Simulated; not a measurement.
# Ta2Te8, a composed functional: a self-consistent calculation at fixed positions

Program: an electronic-structure code (development build), plane waves with its own PAW datasets. The cell is a known structure type with other elements put in, then strained and with its atoms displaced. It was generated, and needn't be a real material.

## Input

Lengths are in Å, energies in eV and positions fractional. Keys for the starting density, mixing and convergence are left out.

```yaml
crystal:
  lattice:
    - [6.453606, 0.000719, -0.000875]
    - [0.000719, 6.447511, -0.001557]
    - [-0.00092, -0.001638, 6.786729]
  atoms:
    - { symbol: Ta, position: [0.024212, 0.015926, 0.227089] }
    - { symbol: Ta, position: [0.008187, 0.020168, 0.726989] }
    - { symbol: Te, position: [0.123362, 0.33109, 0.988174] }
    - { symbol: Te, position: [0.679707, 0.152658, 0.00494] }
    - { symbol: Te, position: [0.851334, 0.676666, 0.02444] }
    - { symbol: Te, position: [0.34309, 0.861475, 0.979993] }
    - { symbol: Te, position: [0.8506, 0.337258, 0.513855] }
    - { symbol: Te, position: [0.313523, 0.15758, 0.4721] }
    - { symbol: Te, position: [0.123389, 0.665809, 0.497302] }
    - { symbol: Te, position: [0.696607, 0.863274, 0.475928] }
kpoints:
  mp_grid: { grid: [3, 3, 3], shift: [0.0, 0.0, 0.0] }
magnetization:
  spin_polarized: false
scf:
  occupations: { method: gaussian, width: 0.0404 }
  lower_state_search: "off"
hamiltonian:
  pseudopotentials: { kind: paw }
  xc: { exchange: rpbe, correlation: lda }
basis:
  ecutwfc: 420
```

## Result

- Free energy: -76443.7651 eV per cell, -7644.3765 eV per atom (its zero depends on the PAW datasets)
- Energy extrapolated to zero smearing: -76443.7612 eV per cell
- Valence electrons: 154
- k-points at the start of the run: 14
- Spin: not polarised

Electrons near each atom are the smooth valence density's integral over a sphere (radii in Å: Ta 1.40, Te 1.40). The spheres may overlap, only waves up to 11 Å⁻¹ are summed, and the values aren't ionic charges.

| Atom | Electrons |
|---|---|
| Ta 1 | 11.31 |
| Ta 2 | 11.23 |
| Te 3 | 14.30 |
| Te 4 | 14.19 |
| Te 5 | 14.18 |
| Te 6 | 14.19 |
| Te 7 | 14.24 |
| Te 8 | 14.27 |
| Te 9 | 14.22 |
| Te 10 | 14.19 |

Long-wave Fourier components of the smooth valence density, as its integral over the cell times exp(-iG·r), in electrons:

| h k l | d, Å | Re | Im |
|---|---|---|---|
| 0 0 1 | 6.787 | 0.10 | -3.39 |
| 1 0 0 | 6.454 | 34.6 | 1.99 |
| 0 1 0 | 6.447 | 28.3 | -3.89 |
| 1 0 -1 | 4.677 | -5.00 | -0.45 |
| 1 0 1 | 4.676 | -1.75 | 1.27 |
| 0 1 -1 | 4.676 | -0.42 | 2.01 |
| 0 1 1 | 4.673 | 3.49 | -1.46 |
| 1 1 0 | 4.562 | -11.9 | -3.61 |
| 1 -1 0 | 4.561 | -7.82 | 0.03 |
| 1 1 -1 | 3.787 | -1.71 | -9.86 |
| 1 -1 1 | 3.786 | -7.32 | -1.36 |
| 1 -1 -1 | 3.785 | -0.39 | 7.32 |
| 1 1 1 | 3.785 | 4.14 | 0.14 |
| 0 0 2 | 3.393 | 66.3 | 1.24 |

This state isn't known to be the ground state.
